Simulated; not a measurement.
# ScZn, a composed functional: a self-consistent calculation at fixed positions

Program: an electronic-structure code (development build), plane waves with its own PAW datasets. The cell is a known structure type with other elements put in, at an estimated volume. It was generated, and needn't be a real material.

## Input

Lengths are in Å, energies in eV and positions fractional. Keys for the starting density, mixing and convergence are left out.

```yaml
crystal:
  lattice:
    - [3.279828, 0.0, 0.0]
    - [0.0, 3.279828, 0.0]
    - [0.0, 0.0, 3.279828]
  atoms:
    - { symbol: Sc, position: [0.5, 0.5, 0.5] }
    - { symbol: Zn, position: [0.0, 0.0, 0.0] }
kpoints:
  mp_grid: { grid: [4, 4, 4], shift: [0, 0, 0] }
magnetization:
  spin_polarized: false
scf:
  occupations: { method: gaussian, width: 0.0429 }
hamiltonian:
  pseudopotentials: { kind: paw }
  xc:
    exchange: pbe
    correlation: pbe
    exx: [{ coeff: 0.261, omega: 1.068 }, { coeff: 0.126 }]
basis:
  ecutwfc: 420
```

## Result

The hybrid ran on the mesh above. Its free energy and density were then corrected to a 6×6×6 mesh, by adding the change that a PBE run showed between the two meshes.

- Free energy: -5455.6087 eV per cell, -2727.8043 eV per atom (its zero depends on the PAW datasets)
- Valence electrons: 23
- k-points at the start of the run: 10
- Spin: not polarised

Electrons near each atom are the smooth valence density's integral over a sphere (radii in Å: Sc 1.40, Zn 1.40). The spheres may overlap, only waves up to 11 Å⁻¹ are summed, and the values aren't ionic charges.

| Atom | Electrons |
|---|---|
| Sc 1 | 9.55 |
| Zn 2 | 11.37 |

Long-wave Fourier components of the smooth valence density, as its integral over the cell times exp(-iG·r), in electrons:

| h k l | d, Å | Re | Im |
|---|---|---|---|
| 0 0 1 | 3.280 | 2.17 | 0.00 |
| 0 1 0 | 3.280 | 2.17 | 0.00 |
| 1 0 0 | 3.280 | 2.17 | 0.00 |
| 0 1 1 | 2.319 | 12.0 | 0.00 |
| 0 1 -1 | 2.319 | 12.0 | 0.00 |
| 1 0 1 | 2.319 | 12.0 | 0.00 |
| 1 0 -1 | 2.319 | 12.0 | 0.00 |
| 1 1 0 | 2.319 | 12.0 | 0.00 |
| 1 -1 0 | 2.319 | 12.0 | 0.00 |
| 1 1 1 | 1.894 | 2.22 | 0.00 |
| 1 1 -1 | 1.894 | 2.22 | 0.00 |
| 1 -1 1 | 1.894 | 2.22 | 0.00 |
| 1 -1 -1 | 1.894 | 2.22 | 0.00 |
| 0 0 2 | 1.640 | 8.26 | 0.00 |

This state isn't known to be the ground state.
